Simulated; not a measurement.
# RuO3La, PBE +U: a self-consistent calculation at fixed positions

Program: an electronic-structure code (development build), plane waves with its own PAW datasets. The cell is a known structure type with other elements put in, at an estimated volume. It was generated, and needn't be a real material.

## Input

Lengths are in Å, energies in eV and positions fractional. Keys for the starting density, mixing and convergence are left out.

```yaml
crystal:
  lattice:
    - [4.0546942, 0.0, 0.0]
    - [0.0, 4.0546942, 0.0]
    - [0.0, 0.0, 4.0546942]
  atoms:
    - { symbol: Ru, position: [0.0, 0.0, 0.0], spin: 5.0 }
    - { symbol: O, position: [0.5, 0.0, 0.0] }
    - { symbol: O, position: [0.0, 0.5, 0.0] }
    - { symbol: O, position: [0.0, 0.0, 0.5] }
    - { symbol: La, position: [0.5, 0.5, 0.5] }
kpoints:
  mp_grid: { grid: [5, 5, 5], shift: [0.0, 0.0, 0.0] }
magnetization:
  spin_polarized: true
scf:
  occupations: { method: fermi_dirac }
hamiltonian:
  pseudopotentials: { kind: paw }
  xc: pbe
  hubbard:
    projectors: all-electron-ortho-atomic
    sites: [{ species: Ru, l: d, u_eff: 1.11 }]
basis:
  ecutwfc: 420
```

## Result

- Free energy: -13832.3990 eV per cell, -2766.4798 eV per atom (its zero depends on the PAW datasets)
- Energy extrapolated to zero smearing: -13832.3443 eV per cell
- Valence electrons: 45
- k-points at the start of the run: 10
- Spin: collinear
- Total spin moment of the cell: about 1.0 μB

Electrons near each atom are the smooth valence density's integral over a sphere (radii in Å: Ru 1.40, O 0.95, La 1.40). The spheres may overlap, only waves up to 11 Å⁻¹ are summed, and the values aren't ionic charges. The spin moments are the program's own, from other spheres that don't overlap.

| Atom | Electrons | Spin moment, μB |
|---|---|---|
| Ru 1 | 15.61 | 0.57 |
| O 2 | 5.67 | 0.06 |
| O 3 | 5.67 | 0.06 |
| O 4 | 5.67 | 0.06 |
| La 5 | 8.03 | 0.00 |

Eigenvalues of the Hubbard occupation matrices (spin up; spin down):

- Ru 1 4d: 0.37 0.37 0.96 0.96 0.96; 0.34 0.34 0.75 0.75 0.75

Long-wave Fourier components of the smooth valence density, as the integral over the cell of the density times exp(-iG·r), in electrons:

| h k l | d, Å | Re | Im |
|---|---|---|---|
| 0 0 1 | 4.055 | 11.0 | 0.00 |
| 0 1 0 | 4.055 | 11.0 | 0.00 |
| 1 0 0 | 4.055 | 11.0 | 0.00 |
| 0 1 1 | 2.867 | 8.48 | 0.00 |
| 0 1 -1 | 2.867 | 8.48 | 0.00 |
| 1 0 1 | 2.867 | 8.48 | 0.00 |
| 1 0 -1 | 2.867 | 8.48 | 0.00 |
| 1 1 0 | 2.867 | 8.48 | 0.00 |
| 1 -1 0 | 2.867 | 8.48 | 0.00 |
| 1 1 1 | 2.341 | -5.99 | 0.00 |
| 1 1 -1 | 2.341 | -5.99 | 0.00 |
| 1 -1 1 | 2.341 | -5.99 | 0.00 |
| 1 -1 -1 | 2.341 | -5.99 | 0.00 |
| 0 0 2 | 2.027 | 16.5 | 0.00 |

This state isn't known to be the ground state.
